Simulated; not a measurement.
# Pd2Li4Sb2, r2SCAN with spin-orbit coupling: a self-consistent calculation at fixed positions

Program: an electronic-structure code (development build), plane waves with its own PAW datasets. The cell is a known structure type with other elements put in, at an estimated volume. It was generated, and needn't be a real material.

## Input

Lengths are in Å, energies in eV and positions fractional. Keys for the starting density, mixing and convergence are left out.

```yaml
crystal:
  lattice:
    - [0.0, 6.378476, 6.378476]
    - [3.189238, 0.0, 3.189238]
    - [3.189238, 3.189238, 0.0]
  atoms:
    - { symbol: Pd, position: [0.375, 0.75, 0.75], spin: 1, spin_axis: [0.70711, 0.70711, 0.0] }
    - { symbol: Pd, position: [0.875, 0.75, 0.75], spin: 1, spin_axis: [0.70711, 0.70711, 0.0] }
    - { symbol: Li, position: [0.25, 0.5, 0.5] }
    - { symbol: Li, position: [0.75, 0.5, 0.5] }
    - { symbol: Sb, position: [0.0, 0.0, 0.0] }
    - { symbol: Sb, position: [0.5, 0.0, 0.0] }
    - { symbol: Li, position: [0.125, 0.25, 0.25] }
    - { symbol: Li, position: [0.625, 0.25, 0.25] }
kpoints:
  mp_grid: { grid: [3, 5, 5], shift: [0.0, 0.0, 0.0] }
magnetization:
  noncollinear: true
  spin_orbit: true
scf:
  occupations: { method: fermi_dirac }
hamiltonian:
  pseudopotentials: { kind: paw_fr }
  xc: r2scan
basis:
  ecutwfc: 500
```

## Result

- Free energy: -27759.7332 eV per cell, -3469.9667 eV per atom (its zero depends on the PAW datasets)
- Energy extrapolated to zero smearing: -27759.6946 eV per cell
- Valence electrons: 78
- k-points at the start of the run: 75
- Spin: spinor wavefunctions, with every site's spin moment under 0.01 μB

Electrons near each atom are the smooth valence density's integral over a sphere (radii in Å: Pd 1.40, Li 1.40, Sb 1.40). The spheres may overlap, only waves up to 11 Å⁻¹ are summed, and the values aren't ionic charges.

| Atom | Electrons |
|---|---|
| Pd 1 | 17.37 |
| Pd 2 | 17.37 |
| Li 3 | 2.75 |
| Li 4 | 2.75 |
| Sb 5 | 13.23 |
| Sb 6 | 13.23 |
| Li 7 | 2.80 |
| Li 8 | 2.80 |

Long-wave Fourier components of the smooth valence density, as its integral over the cell times exp(-iG·r), in electrons:

| h k l | d, Å | Re | Im |
|---|---|---|---|
| 0 0 1 | 3.683 | 16.5 | 22.7 |
| 0 1 0 | 3.683 | 16.5 | 22.7 |
| 2 0 0 | 3.683 | 16.5 | 22.7 |
| 2 1 1 | 3.683 | 16.5 | -22.7 |
| 0 1 1 | 3.189 | -5.81 | -0.01 |
| 2 0 1 | 3.189 | -5.81 | 0.00 |
| 2 1 0 | 3.189 | -5.81 | 0.00 |
| 0 1 -1 | 2.255 | 37.1 | 0.00 |
| 2 0 -1 | 2.255 | 37.1 | 0.00 |
| 2 1 2 | 2.255 | 37.1 | 0.00 |
| 2 -1 0 | 2.255 | 37.1 | 0.00 |
| 2 2 1 | 2.255 | 37.1 | 0.00 |
| 4 1 1 | 2.255 | 37.1 | 0.00 |
| 2 1 -1 | 1.923 | 8.18 | 11.0 |

This state isn't known to be the ground state.
